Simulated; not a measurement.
# ScCr, r2SCAN: a self-consistent calculation at fixed positions

Program: an electronic-structure code (development build), plane waves with its own PAW datasets. The cell is a known structure type with other elements put in, at an estimated volume. It was generated, and needn't be a real material.

## Input

Lengths are in Å, energies in eV and positions fractional. Keys for the starting density, mixing and convergence are left out.

```yaml
crystal:
  lattice:
    - [1.63971331, 2.84006405, 0.0]
    - [-1.63971331, 2.84006405, 0.0]
    - [0.0, 0.0, 3.20257273]
  atoms:
    - { symbol: Sc, position: [0.0, 0.0, 0.0] }
    - { symbol: Cr, position: [0.66667, 0.66666, 0.5] }
kpoints:
  mp_grid: { grid: [6, 6, 6], shift: [0.0, 0.0, 0.0] }
magnetization:
  spin_polarized: false
scf:
  occupations: { method: gaussian, width: 0.2512 }
  lower_state_search: "off"
hamiltonian:
  pseudopotentials: { kind: paw }
  xc: r2scan
basis:
  ecutwfc: 500
```

## Result

- Free energy: -5520.4990 eV per cell, -2760.2495 eV per atom (its zero depends on the PAW datasets)
- Energy extrapolated to zero smearing: -5520.4427 eV per cell
- Valence electrons: 25
- k-points at the start of the run: 28
- Spin: not polarised

Electrons near each atom are the smooth valence density's integral over a sphere (radii in Å: Sc 1.40, Cr 1.40). The spheres may overlap, only waves up to 11 Å⁻¹ are summed, and the values aren't ionic charges.

| Atom | Electrons |
|---|---|
| Sc 1 | 10.24 |
| Cr 2 | 13.66 |

Long-wave Fourier components of the smooth valence density, as its integral over the cell times exp(-iG·r), in electrons:

| h k l | d, Å | Re | Im |
|---|---|---|---|
| 0 0 1 | 3.203 | -3.06 | 0.00 |
| 0 1 0 | 2.840 | 1.54 | 7.85 |
| 1 0 0 | 2.840 | 1.54 | 7.85 |
| 1 1 0 | 2.840 | 1.54 | -7.85 |
| 0 1 1 | 2.125 | 7.93 | -6.04 |
| 0 1 -1 | 2.125 | 7.93 | -6.04 |
| 1 0 1 | 2.125 | 7.93 | -6.04 |
| 1 0 -1 | 2.125 | 7.93 | -6.04 |
| 1 1 1 | 2.125 | 7.93 | 6.04 |
| 1 1 -1 | 2.125 | 7.93 | 6.04 |
| 1 2 0 | 1.640 | 8.22 | 0.00 |
| 1 -1 0 | 1.640 | 8.22 | 0.00 |
| 2 1 0 | 1.640 | 8.22 | 0.00 |
| 0 0 2 | 1.601 | 7.67 | 0.00 |

This state isn't known to be the ground state.
